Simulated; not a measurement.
# B2La2Ir2, PBE0: a self-consistent calculation at fixed positions

Program: an electronic-structure code (development build), plane waves with its own PAW datasets. The cell is a known structure type with other elements put in, at an estimated volume. It was generated, and needn't be a real material.

## Input

Lengths are in Å, energies in eV and positions fractional. Keys for the starting density, mixing and convergence are left out.

```yaml
crystal:
  lattice:
    - [4.009658, 0.0, 0.0]
    - [0.0, 4.009658, 0.0]
    - [0.0, 0.0, 6.739576]
  atoms:
    - { symbol: B, position: [0.25, 0.25, 0.175] }
    - { symbol: B, position: [0.75, 0.75, 0.825] }
    - { symbol: La, position: [0.25, 0.25, 0.679] }
    - { symbol: La, position: [0.75, 0.75, 0.321] }
    - { symbol: Ir, position: [0.75, 0.25, 0.0] }
    - { symbol: Ir, position: [0.25, 0.75, 0.0] }
kpoints:
  mp_grid: { grid: [3, 3, 2], shift: [0, 0, 0] }
magnetization:
  spin_polarized: false
scf:
  occupations: { method: cold, width: 0.0112 }
hamiltonian:
  pseudopotentials: { kind: paw }
  xc: pbe0
basis:
  ecutwfc: 420
```

## Result

The hybrid ran on the mesh above. Its free energy and density were then corrected to a 5×5×3 mesh, by adding the change that a PBE run showed between the two meshes.

- Free energy: -36690.2523 eV per cell, -6115.0420 eV per atom (its zero depends on the PAW datasets)
- Valence electrons: 62
- k-points at the start of the run: 6
- Spin: not polarised

Electrons near each atom are the smooth valence density's integral over a sphere (radii in Å: B 1.15, La 1.40, Ir 1.40). The spheres may overlap, only waves up to 11 Å⁻¹ are summed, and the values aren't ionic charges.

| Atom | Electrons |
|---|---|
| B 1 | 2.68 |
| B 2 | 2.68 |
| La 3 | 8.33 |
| La 4 | 8.33 |
| Ir 5 | 16.26 |
| Ir 6 | 16.26 |

Long-wave Fourier components of the smooth valence density, as its integral over the cell times exp(-iG·r), in electrons:

| h k l | d, Å | Re | Im |
|---|---|---|---|
| 0 0 1 | 6.740 | 25.3 | 0.00 |
| 0 1 1 | 3.446 | 5.95 | 0.00 |
| 0 1 -1 | 3.446 | -5.95 | 0.00 |
| 1 0 1 | 3.446 | 5.95 | 0.00 |
| 1 0 -1 | 3.446 | -5.95 | 0.00 |
| 0 0 2 | 3.370 | 13.8 | 0.00 |
| 1 1 0 | 2.835 | 9.09 | 0.00 |
| 1 -1 0 | 2.835 | -9.09 | 0.00 |
| 1 1 1 | 2.613 | 18.9 | 0.00 |
| 1 1 -1 | 2.613 | 18.9 | 0.00 |
| 1 -1 1 | 2.613 | -18.9 | 0.00 |
| 1 -1 -1 | 2.613 | -18.9 | 0.00 |
| 0 1 2 | 2.580 | -5.97 | 0.00 |
| 0 1 -2 | 2.580 | 5.97 | 0.00 |

This state isn't known to be the ground state.
